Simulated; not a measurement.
# Rb2Tb2Cd2Te6, PBE: a self-consistent calculation at fixed positions

Program: an electronic-structure code (development build), plane waves with its own PAW datasets. The cell is a known structure type with other elements put in, then strained and with its atoms displaced. It was generated, and needn't be a real material.

## Input

Lengths are in Å, energies in eV and positions fractional. Keys for the starting density, mixing and convergence are left out.

```yaml
crystal:
  lattice:
    - [4.34929, 0.028118, 0.005798]
    - [2.122173, -8.221265, 0.019924]
    - [-0.015195, 0.023906, -11.451058]
  atoms:
    - { symbol: Rb, position: [0.761206, 0.466555, 0.241748] }
    - { symbol: Rb, position: [0.261931, 0.45583, 0.74684] }
    - { symbol: Tb, position: [0.994834, 0.975944, 0.479024] }
    - { symbol: Tb, position: [0.006739, 0.992678, 0.99668] }
    - { symbol: Cd, position: [0.43649, 0.117296, 0.268626] }
    - { symbol: Cd, position: [0.533201, 0.93788, 0.750921] }
    - { symbol: Te, position: [0.392529, 0.240321, 0.466384] }
    - { symbol: Te, position: [0.696799, 0.694456, 0.93563] }
    - { symbol: Te, position: [0.597332, 0.706372, 0.546325] }
    - { symbol: Te, position: [0.405334, 0.228692, 0.043698] }
    - { symbol: Te, position: [0.079682, 0.885741, 0.253584] }
    - { symbol: Te, position: [0.067207, 0.139373, 0.711739] }
kpoints:
  mp_grid: { grid: [4, 3, 2], shift: [0.5, 0.0, 0.0] }
magnetization:
  spin_polarized: false
scf:
  occupations: { method: fermi_dirac }
  lower_state_search: "off"
hamiltonian:
  pseudopotentials: { kind: paw }
  xc: pbe
basis:
  ecutwfc: 420
```

## Result

- Free energy: -84809.8583 eV per cell, -7067.4882 eV per atom (its zero depends on the PAW datasets)
- Energy extrapolated to zero smearing: -84808.9957 eV per cell
- Valence electrons: 192
- k-points at the start of the run: 12
- Spin: not polarised

Electrons near each atom are the smooth valence density's integral over a sphere (radii in Å: Rb 1.40, Tb 1.40, Cd 1.40, Te 1.40). The spheres may overlap, only waves up to 11 Å⁻¹ are summed, and the values aren't ionic charges.

| Atom | Electrons |
|---|---|
| Rb 1 | 7.45 |
| Rb 2 | 7.50 |
| Tb 3 | 16.94 |
| Tb 4 | 16.81 |
| Cd 5 | 18.95 |
| Cd 6 | 18.90 |
| Te 7 | 14.28 |
| Te 8 | 14.10 |
| Te 9 | 14.11 |
| Te 10 | 14.25 |
| Te 11 | 14.28 |
| Te 12 | 14.36 |

Long-wave Fourier components of the smooth valence density, as its integral over the cell times exp(-iG·r), in electrons:

| h k l | d, Å | Re | Im |
|---|---|---|---|
| 0 0 1 | 11.451 | -6.56 | 0.81 |
| 0 1 0 | 8.235 | 65.0 | -8.64 |
| 0 1 -1 | 6.699 | 10.7 | 5.48 |
| 0 1 1 | 6.672 | -18.0 | -2.40 |
| 0 0 2 | 5.726 | 2.34 | 3.36 |
| 0 1 -2 | 4.710 | -0.08 | 3.70 |
| 0 1 2 | 4.692 | -12.9 | 10.2 |
| 1 0 0 | 4.218 | -13.5 | -9.72 |
| 1 1 0 | 4.192 | -17.2 | -4.96 |
| 0 2 0 | 4.117 | 7.47 | -12.1 |
| 1 0 -1 | 3.960 | 12.7 | 8.76 |
| 1 0 1 | 3.956 | -4.44 | 2.92 |
| 1 1 -1 | 3.941 | -24.2 | 16.1 |
| 1 1 1 | 3.932 | 17.4 | -10.4 |

This state isn't known to be the ground state.
